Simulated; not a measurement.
# P6Yb, PBE: a self-consistent calculation at fixed positions

Program: an electronic-structure code (development build), plane waves with its own PAW datasets. The system is an isolated atom, molecule or cluster in a periodic box.

## Input

Lengths are in Å, energies in eV and positions fractional. Keys for the starting density, mixing and convergence are left out.

```yaml
crystal:
  lattice:
    - [15.187306, 0.0, 0.0]
    - [0.0, 15.187306, 0.0]
    - [0.0, 0.0, 15.187306]
  atoms:
    - { symbol: P, position: [0.50001261, 0.354382208, 0.390866084] }
    - { symbol: P, position: [0.373910118, 0.572797975, 0.390866084] }
    - { symbol: P, position: [0.373884897, 0.427202025, 0.609133916] }
    - { symbol: P, position: [0.626115103, 0.572797975, 0.390866084] }
    - { symbol: P, position: [0.626089882, 0.427202025, 0.609133916] }
    - { symbol: P, position: [0.49998739, 0.645617792, 0.609133916] }
    - { symbol: Yb, position: [0.5, 0.5, 0.5], spin: 1 }
kpoints:
  mp_grid: { grid: [1, 1, 1], shift: [0.0, 0.0, 0.0] }
magnetization:
  spin_polarized: true
scf:
  occupations: { method: fermi_dirac, width: 0.0372 }
hamiltonian:
  pseudopotentials: { kind: paw }
  xc: pbe
basis:
  ecutwfc: 420
```

## Result

- Free energy: -18313.4215 eV per cell, -2616.2031 eV per atom (its zero depends on the PAW datasets)
- Energy extrapolated to zero smearing: -18313.4188 eV per cell
- Valence electrons: 54
- k-points at the start of the run: 1 (the crystal's symmetry wasn't imposed)
- Spin: collinear
- Total spin moment of the cell: about 0.0 μB

Electrons near each atom are the smooth valence density's integral over a sphere (radii in Å: P 1.39, Yb 1.40). The spheres may overlap, only waves up to 11 Å⁻¹ are summed, and the values aren't ionic charges. The spin moments are the program's own, from other spheres that don't overlap.

| Atom | Electrons | Spin moment, μB |
|---|---|---|
| P 1 | 3.83 | 1.04 |
| P 2 | 3.83 | -1.03 |
| P 3 | 3.82 | 0.34 |
| P 4 | 3.82 | -0.34 |
| P 5 | 3.83 | -1.04 |
| P 6 | 3.83 | 1.04 |
| Yb 7 | 22.13 | 0.00 |

Long-wave Fourier components of the smooth valence density, as its integral over the cell times exp(-iG·r), in electrons:

| h k l | d, Å | Re | Im |
|---|---|---|---|
| 0 0 1 | 15.187 | -45.7 | 0.00 |
| 0 1 0 | 15.187 | -46.5 | 0.00 |
| 1 0 0 | 15.187 | -46.6 | 0.00 |
| 0 1 1 | 10.739 | 40.6 | 0.00 |
| 0 1 -1 | 10.739 | 39.6 | 0.00 |
| 1 0 1 | 10.739 | 40.1 | 0.00 |
| 1 0 -1 | 10.739 | 40.2 | 0.00 |
| 1 1 0 | 10.739 | 40.2 | 0.00 |
| 1 -1 0 | 10.739 | 40.2 | 0.00 |
| 1 1 1 | 8.768 | -34.4 | 0.00 |
| 1 1 -1 | 8.768 | -36.4 | 0.00 |
| 1 -1 1 | 8.768 | -36.3 | 0.00 |
| 1 -1 -1 | 8.768 | -34.4 | 0.00 |
| 0 0 2 | 7.594 | 27.2 | 0.00 |

This state isn't known to be the ground state.
